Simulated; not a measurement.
# Se4HgSb2, PBE with spin-orbit coupling: a self-consistent calculation at fixed positions

Program: an electronic-structure code (development build), plane waves with its own PAW datasets. The cell is a known structure type with other elements put in, at an estimated volume. It was generated, and needn't be a real material.

## Input

Lengths are in Å, energies in eV and positions fractional. Keys for the starting density, mixing and convergence are left out.

```yaml
crystal:
  lattice:
    - [0.0, 5.814989, 0.0]
    - [5.814989, 0.0, 0.0]
    - [2.907495, 2.907495, -5.952192]
  atoms:
    - { symbol: Se, position: [0.367, 0.407, 0.726] }
    - { symbol: Se, position: [0.593, 0.093, 0.274] }
    - { symbol: Se, position: [0.907, 0.867, 0.726] }
    - { symbol: Se, position: [0.133, 0.633, 0.274] }
    - { symbol: Hg, position: [0.0, 0.0, 0.0] }
    - { symbol: Sb, position: [0.75, 0.25, 0.5] }
    - { symbol: Sb, position: [0.5, 0.5, 0.0] }
kpoints:
  mp_grid: { grid: [4, 4, 3], shift: [0.5, 0.5, 0.5] }
magnetization:
  noncollinear: true
  spin_orbit: true
scf:
  occupations: { method: fermi_dirac }
hamiltonian:
  pseudopotentials: { kind: paw_fr }
  xc: pbe
basis:
  ecutwfc: 420
```

## Result

- Free energy: -48704.0010 eV per cell, -6957.7144 eV per atom (its zero depends on the PAW datasets)
- Energy extrapolated to zero smearing: -48703.9797 eV per cell
- Valence electrons: 114
- k-points at the start of the run: 24
- Spin: spinor wavefunctions, with every site's spin moment under 0.01 μB

Electrons near each atom are the smooth valence density's integral over a sphere (radii in Å: Se 1.40, Hg 1.40, Sb 1.40). The spheres may overlap, only waves up to 11 Å⁻¹ are summed, and the values aren't ionic charges.

| Atom | Electrons |
|---|---|
| Se 1 | 15.06 |
| Se 2 | 15.06 |
| Se 3 | 15.06 |
| Se 4 | 15.06 |
| Hg 5 | 18.66 |
| Sb 6 | 13.15 |
| Sb 7 | 13.11 |

Long-wave Fourier components of the smooth valence density, as its integral over the cell times exp(-iG·r), in electrons:

| h k l | d, Å | Re | Im |
|---|---|---|---|
| 0 0 1 | 5.952 | 8.84 | 0.00 |
| 0 1 0 | 5.225 | 4.71 | -6.79 |
| 0 1 1 | 5.225 | 4.71 | 6.79 |
| 1 0 0 | 5.225 | 4.71 | 6.79 |
| 1 0 1 | 5.225 | 4.71 | -6.79 |
| 1 1 1 | 4.112 | 14.4 | 0.00 |
| 1 -1 0 | 4.112 | 14.4 | 0.00 |
| 1 1 2 | 3.383 | 33.1 | -45.6 |
| 1 1 0 | 3.383 | 33.1 | 45.6 |
| 1 -1 1 | 3.383 | 33.1 | 45.6 |
| 1 -1 -1 | 3.383 | 33.1 | -45.6 |
| 0 1 2 | 3.278 | 3.92 | -12.4 |
| 0 1 -1 | 3.278 | 3.92 | 12.4 |
| 1 0 2 | 3.278 | 3.92 | 12.4 |

This state isn't known to be the ground state.
